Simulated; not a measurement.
# Cs2Y2Zn2Te6, LDA with spin-orbit coupling: a self-consistent calculation at fixed positions

Program: an electronic-structure code (development build), plane waves with its own PAW datasets. The cell is strained, with displaced atoms. It was generated, and needn't be a real material.

## Input

Lengths are in Å, energies in eV and positions fractional. Keys for the starting density, mixing and convergence are left out.

```yaml
crystal:
  lattice:
    - [4.320489, -0.017866, -0.024683]
    - [2.194277, -8.27968, 0.085039]
    - [0.065333, 0.135309, -11.473631]
  atoms:
    - { symbol: Cs, position: [0.757856, 0.527275, 0.748317] }
    - { symbol: Cs, position: [0.229722, 0.490432, 0.241191] }
    - { symbol: "Y", position: [0.971309, 0.001626, 0.005405] }
    - { symbol: "Y", position: [0.99943, 0.002213, 0.499231] }
    - { symbol: Zn, position: [0.467624, 0.068777, 0.726423] }
    - { symbol: Zn, position: [0.548091, 0.915642, 0.24551] }
    - { symbol: Te, position: [0.339003, 0.25858, 0.937132] }
    - { symbol: Te, position: [0.669389, 0.763298, 0.444697] }
    - { symbol: Te, position: [0.670355, 0.74349, 0.064488] }
    - { symbol: Te, position: [0.322, 0.247025, 0.550969] }
    - { symbol: Te, position: [0.085305, 0.877919, 0.748178] }
    - { symbol: Te, position: [0.905656, 0.103606, 0.255209] }
kpoints:
  mp_grid: { grid: [4, 2, 2], shift: [0.0, 0.5, 0.0] }
magnetization:
  noncollinear: true
  spin_orbit: true
scf:
  occupations: { method: fermi_dirac }
hamiltonian:
  pseudopotentials: { kind: paw_fr }
  xc: lda
basis:
  ecutwfc: 420
```

## Result

- Free energy: -65994.3328 eV per cell, -5499.5277 eV per atom (its zero depends on the PAW datasets)
- Energy extrapolated to zero smearing: -65994.3320 eV per cell
- Valence electrons: 160
- k-points at the start of the run: 8
- Spin: spinor wavefunctions, with every site's spin moment under 0.01 μB

Electrons near each atom are the smooth valence density's integral over a sphere (radii in Å: Cs 1.40, Y 1.40, Zn 1.40, Te 1.40). The spheres may overlap, only waves up to 11 Å⁻¹ are summed, and the values aren't ionic charges.

| Atom | Electrons |
|---|---|
| Cs 1 | 6.68 |
| Cs 2 | 6.67 |
| Y 3 | 8.79 |
| Y 4 | 8.92 |
| Zn 5 | 11.27 |
| Zn 6 | 11.42 |
| Te 7 | 14.16 |
| Te 8 | 14.26 |
| Te 9 | 14.27 |
| Te 10 | 14.27 |
| Te 11 | 14.26 |
| Te 12 | 14.31 |

Long-wave Fourier components of the smooth valence density, as its integral over the cell times exp(-iG·r), in electrons:

| h k l | d, Å | Re | Im |
|---|---|---|---|
| 0 0 1 | 11.471 | -2.43 | -1.03 |
| 0 1 0 | 8.269 | 46.8 | 2.82 |
| 0 1 -1 | 6.784 | -15.1 | 2.42 |
| 0 1 1 | 6.634 | 5.82 | -0.27 |
| 0 0 2 | 5.735 | -3.16 | -4.06 |
| 0 1 -2 | 4.766 | -12.5 | -1.62 |
| 0 1 2 | 4.661 | -8.11 | -5.63 |
| 1 1 0 | 4.189 | -25.1 | 4.06 |
| 1 0 0 | 4.171 | -6.92 | 2.91 |
| 0 2 0 | 4.134 | -9.30 | 1.95 |
| 1 0 1 | 3.942 | 22.4 | 1.51 |
| 1 1 1 | 3.941 | -4.14 | 1.62 |
| 1 1 -1 | 3.928 | 9.08 | 1.69 |
| 0 2 -1 | 3.919 | 4.84 | 1.83 |

This state isn't known to be the ground state.
